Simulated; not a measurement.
# Cs2Cr2Cl6, a composed functional: a self-consistent calculation at fixed positions

Program: an electronic-structure code (development build), plane waves with its own PAW datasets. The cell is a slab in vacuum. It was generated, and needn't be a real material.

## Input

Lengths are in Å, energies in eV and positions fractional. Keys for the starting density, mixing and convergence are left out.

```yaml
crystal:
  lattice:
    - [7.231052, 0.0, 0.0]
    - [3.57416, 6.349193, 0.0]
    - [0.0, 0.0, 13.264961]
  atoms:
    - { symbol: Cs, position: [0.341315, 0.357384, 0.392743] }
    - { symbol: Cs, position: [0.697065, 0.685675, 0.174669] }
    - { symbol: Cr, position: [0.014755, 0.018106, 0.278526] }
    - { symbol: Cr, position: [0.013388, 0.000273, 0.036988] }
    - { symbol: Cl, position: [0.692001, 0.166207, 0.157736] }
    - { symbol: Cl, position: [0.840602, 0.321945, 0.389134] }
    - { symbol: Cl, position: [0.179978, 0.18232, 0.148995] }
    - { symbol: Cl, position: [0.301297, 0.869831, 0.38465] }
    - { symbol: Cl, position: [0.194521, 0.685163, 0.155387] }
    - { symbol: Cl, position: [0.855501, 0.859107, 0.37076] }
kpoints:
  mp_grid: { grid: [3, 3, 1], shift: [0.0, 0.5, 0.0] }
magnetization:
  spin_polarized: false
scf:
  occupations: { method: fermi_dirac }
  lower_state_search: "off"
hamiltonian:
  pseudopotentials: { kind: paw }
  xc: { exchange: rpw86, correlation: none }
basis:
  ecutwfc: 420
```

## Result

- Free energy: -24503.3401 eV per cell, -2450.3340 eV per atom (its zero depends on the PAW datasets)
- Energy extrapolated to zero smearing: -24503.0228 eV per cell
- Valence electrons: 88
- k-points at the start of the run: 5
- Spin: not polarised

Electrons near each atom are the smooth valence density's integral over a sphere (radii in Å: Cs 1.40, Cr 1.40, Cl 1.28). The spheres may overlap, only waves up to 11 Å⁻¹ are summed, and the values aren't ionic charges.

| Atom | Electrons |
|---|---|
| Cs 1 | 6.62 |
| Cs 2 | 6.64 |
| Cr 3 | 13.06 |
| Cr 4 | 12.73 |
| Cl 5 | 6.17 |
| Cl 6 | 6.17 |
| Cl 7 | 6.15 |
| Cl 8 | 6.20 |
| Cl 9 | 6.16 |
| Cl 10 | 6.20 |

Long-wave Fourier components of the smooth valence density, as its integral over the cell times exp(-iG·r), in electrons:

| h k l | d, Å | Re | Im |
|---|---|---|---|
| 0 0 1 | 13.265 | 4.49 | -59.8 |
| 0 0 2 | 6.633 | -8.06 | 0.95 |
| 0 1 0 | 6.349 | 26.5 | -2.03 |
| 1 0 0 | 6.301 | 26.5 | -2.81 |
| 1 1 0 | 6.266 | 26.4 | -2.16 |
| 0 1 1 | 5.727 | 9.10 | -14.8 |
| 0 1 -1 | 5.727 | 10.2 | 17.5 |
| 1 0 1 | 5.692 | 8.45 | -16.1 |
| 1 0 -1 | 5.692 | 9.87 | 15.9 |
| 1 1 1 | 5.666 | 5.90 | -16.6 |
| 1 1 -1 | 5.666 | 9.28 | 14.3 |
| 0 1 2 | 4.586 | 0.07 | -2.52 |
| 0 1 -2 | 4.586 | -1.99 | -1.17 |
| 1 0 2 | 4.568 | -0.30 | -2.92 |

This state isn't known to be the ground state.
